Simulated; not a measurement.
# Zr, PBEsol: a self-consistent calculation at fixed positions

Program: an electronic-structure code (development build), plane waves with its own PAW datasets. The cell is a known structure type with other elements put in, at an estimated volume. It was generated, and needn't be a real material.

## Input

Lengths are in Å, energies in eV and positions fractional. Keys for the starting density, mixing and convergence are left out.

```yaml
crystal:
  lattice:
    - [-1.710546, 1.710546, 1.710546]
    - [1.710546, -1.710546, 1.710546]
    - [1.710546, 1.710546, -1.710546]
  atoms:
    - { symbol: Zr, position: [0.0, 0.0, 0.0] }
kpoints:
  mp_grid: { grid: [7, 7, 7], shift: [0.0, 0.0, 0.0] }
magnetization:
  spin_polarized: false
scf:
  occupations: { method: methfessel_paxton, width: 0.0489 }
  lower_state_search: "off"
hamiltonian:
  pseudopotentials: { kind: paw }
  xc: pbesol
basis:
  ecutwfc: 420
```

## Result

- Free energy: -4128.4808 eV per cell, -4128.4808 eV per atom (its zero depends on the PAW datasets)
- Energy extrapolated to zero smearing: -4128.4808 eV per cell
- Valence electrons: 12
- k-points at the start of the run: 20
- Spin: not polarised

Electrons near each atom are the smooth valence density's integral over a sphere (radii in Å: Zr 1.40). The spheres may overlap, only waves up to 11 Å⁻¹ are summed, and the values aren't ionic charges.

| Atom | Electrons |
|---|---|
| Zr 1 | 10.36 |

Long-wave Fourier components of the smooth valence density, as its integral over the cell times exp(-iG·r), in electrons:

| h k l | d, Å | Re | Im |
|---|---|---|---|
| 0 0 1 | 2.419 | 4.43 | 0.00 |
| 0 1 0 | 2.419 | 4.43 | 0.00 |
| 0 1 -1 | 2.419 | 4.43 | 0.00 |
| 1 0 0 | 2.419 | 4.43 | 0.00 |
| 1 0 -1 | 2.419 | 4.43 | 0.00 |
| 1 -1 0 | 2.419 | 4.43 | 0.00 |
| 1 1 -1 | 1.710 | 2.19 | 0.00 |
| 1 -1 1 | 1.710 | 2.19 | 0.00 |
| 1 -1 -1 | 1.710 | 2.19 | 0.00 |
| 0 2 -1 | 1.397 | 1.03 | 0.00 |
| 1 1 0 | 1.397 | 1.03 | 0.00 |
| 1 1 -2 | 1.397 | 1.03 | 0.00 |
| 2 0 -1 | 1.397 | 1.03 | 0.00 |
| 2 -1 -1 | 1.397 | 1.03 | 0.00 |

This state isn't known to be the ground state.
